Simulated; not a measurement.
# Na4O4Hg2, r2SCAN: a self-consistent calculation at fixed positions

Program: an electronic-structure code (development build), plane waves with its own PAW datasets. The cell is a slab in vacuum. It was generated, and needn't be a real material.

## Input

Lengths are in Å, energies in eV and positions fractional. Keys for the starting density, mixing and convergence are left out.

```yaml
crystal:
  lattice:
    - [6.973671, 0.0, 0.0]
    - [0.813846, -3.202676, 0.0]
    - [0.0, 0.0, 22.27831986]
  atoms:
    - { symbol: Na, position: [0.450525, 0.269506, 0.47380775] }
    - { symbol: Na, position: [0.578329, 0.207984, 0.61846315] }
    - { symbol: Na, position: [0.671431, 0.665277, 0.38153685] }
    - { symbol: Na, position: [0.791209, 0.610192, 0.52453381] }
    - { symbol: O, position: [0.785073, 0.122155, 0.45070993] }
    - { symbol: O, position: [0.904793, 0.043298, 0.59273026] }
    - { symbol: O, position: [0.339903, 0.832786, 0.40632282] }
    - { symbol: O, position: [0.46349, 0.774451, 0.54949042] }
    - { symbol: Hg, position: [0.061367, 0.962888, 0.42570457] }
    - { symbol: Hg, position: [0.182692, 0.914655, 0.5724892] }
kpoints:
  mp_grid: { grid: [3, 6, 1], shift: [0.5, 0.5, 0.0] }
magnetization:
  spin_polarized: false
scf:
  occupations: { method: fermi_dirac, width: 0.0283 }
  lower_state_search: "off"
hamiltonian:
  pseudopotentials: { kind: paw }
  xc: r2scan
efield:
  axis: 3
  dipole_correction: true
  amplitude: 0.221
basis:
  ecutwfc: 500
```

## Result

- Free energy: -35883.8710 eV per cell, -3588.3871 eV per atom (its zero depends on the PAW datasets)
- Energy extrapolated to zero smearing: -35883.8710 eV per cell
- Valence electrons: 100
- k-points at the start of the run: 9
- Spin: not polarised

Electrons near each atom are the smooth valence density's integral over a sphere (radii in Å: Na 1.40, O 0.95, Hg 1.40). The spheres may overlap, only waves up to 11 Å⁻¹ are summed, and the values aren't ionic charges.

| Atom | Electrons |
|---|---|
| Na 1 | 8.49 |
| Na 2 | 8.32 |
| Na 3 | 8.32 |
| Na 4 | 8.51 |
| O 5 | 5.69 |
| O 6 | 5.64 |
| O 7 | 5.64 |
| O 8 | 5.68 |
| Hg 9 | 18.97 |
| Hg 10 | 18.95 |

Long-wave Fourier components of the smooth valence density, as its integral over the cell times exp(-iG·r), in electrons:

| h k l | d, Å | Re | Im |
|---|---|---|---|
| 0 0 1 | 22.278 | -87.7 | -0.35 |
| 0 0 2 | 11.139 | 55.7 | 0.48 |
| 0 0 3 | 7.426 | -16.3 | -0.31 |
| 1 0 0 | 6.759 | 4.52 | -3.93 |
| 1 0 1 | 6.468 | -2.61 | 1.87 |
| 1 0 -1 | 6.468 | -6.86 | 6.63 |
| 1 0 2 | 5.778 | 1.01 | -0.46 |
| 1 0 -2 | 5.778 | 8.33 | -8.44 |
| 0 0 4 | 5.570 | -16.6 | -0.09 |
| 1 0 3 | 4.998 | 1.56 | -1.55 |
| 1 0 -3 | 4.998 | -6.96 | 7.19 |
| 0 0 5 | 4.456 | 34.0 | 0.54 |
| 1 0 4 | 4.298 | -6.18 | 5.41 |
| 1 0 -4 | 4.298 | 1.61 | -1.71 |

This state isn't known to be the ground state.
